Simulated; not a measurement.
# Ag4, PBE: a self-consistent calculation at fixed positions

Program: an electronic-structure code (development build), plane waves with its own PAW datasets. The cell matches entry 1509194 of the Crystallography Open Database, at 0.998 times its volume per atom.

## Input

Lengths are in Å, energies in eV and positions fractional. Keys for the starting density, mixing and convergence are left out.

```yaml
crystal:
  lattice:
    - [2.88423191, 0.0, 0.0]
    - [-1.44211595, 2.49781558, 0.0]
    - [0.0, 0.0, 9.99318102]
  atoms:
    - { symbol: Ag, position: [0.3333, 0.6667, 0.25] }
    - { symbol: Ag, position: [0.6666, 0.3333, 0.75] }
    - { symbol: Ag, position: [0.0, 0.0, 0.0] }
    - { symbol: Ag, position: [0.0, 0.0, 0.5] }
kpoints:
  mp_grid: { grid: [7, 7, 2], shift: [0.0, 0.0, 0.0] }
magnetization:
  spin_polarized: false
scf:
  occupations: { method: fermi_dirac, width: 0.1042 }
hamiltonian:
  pseudopotentials: { kind: paw }
  xc: pbe
basis:
  ecutwfc: 420
```

## Result

- Free energy: -30362.2338 eV per cell, -7590.5584 eV per atom (its zero depends on the PAW datasets)
- Energy extrapolated to zero smearing: -30362.2134 eV per cell
- Valence electrons: 76
- k-points at the start of the run: 32
- Spin: not polarised

Electrons near each atom are the smooth valence density's integral over a sphere (radii in Å: Ag 1.40). The spheres may overlap, only waves up to 11 Å⁻¹ are summed, and the values aren't ionic charges.

| Atom | Electrons |
|---|---|
| Ag 1 | 18.05 |
| Ag 2 | 18.05 |
| Ag 3 | 18.05 |
| Ag 4 | 18.05 |

Long-wave Fourier components of the smooth valence density, as its integral over the cell times exp(-iG·r), in electrons:

| h k l | d, Å | Re | Im |
|---|---|---|---|
| 0 0 4 | 2.498 | 43.2 | 0.00 |
| 1 0 0 | 2.498 | 10.8 | 0.00 |
| 1 -1 0 | 2.498 | 10.8 | 0.00 |
| 0 1 0 | 2.498 | 10.8 | 0.00 |
| 1 0 1 | 2.423 | -18.1 | -0.01 |
| 1 0 -1 | 2.423 | 18.1 | 0.01 |
| 1 -1 1 | 2.423 | 18.1 | 0.01 |
| 1 -1 -1 | 2.423 | -18.1 | -0.01 |
| 0 1 1 | 2.423 | 18.1 | 0.00 |
| 0 1 -1 | 2.423 | -18.1 | 0.00 |
| 1 0 2 | 2.234 | 28.8 | 0.00 |
| 1 0 -2 | 2.234 | 28.8 | 0.00 |
| 1 -1 2 | 2.234 | 28.8 | 0.00 |
| 1 -1 -2 | 2.234 | 28.8 | 0.00 |

This state isn't known to be the ground state.
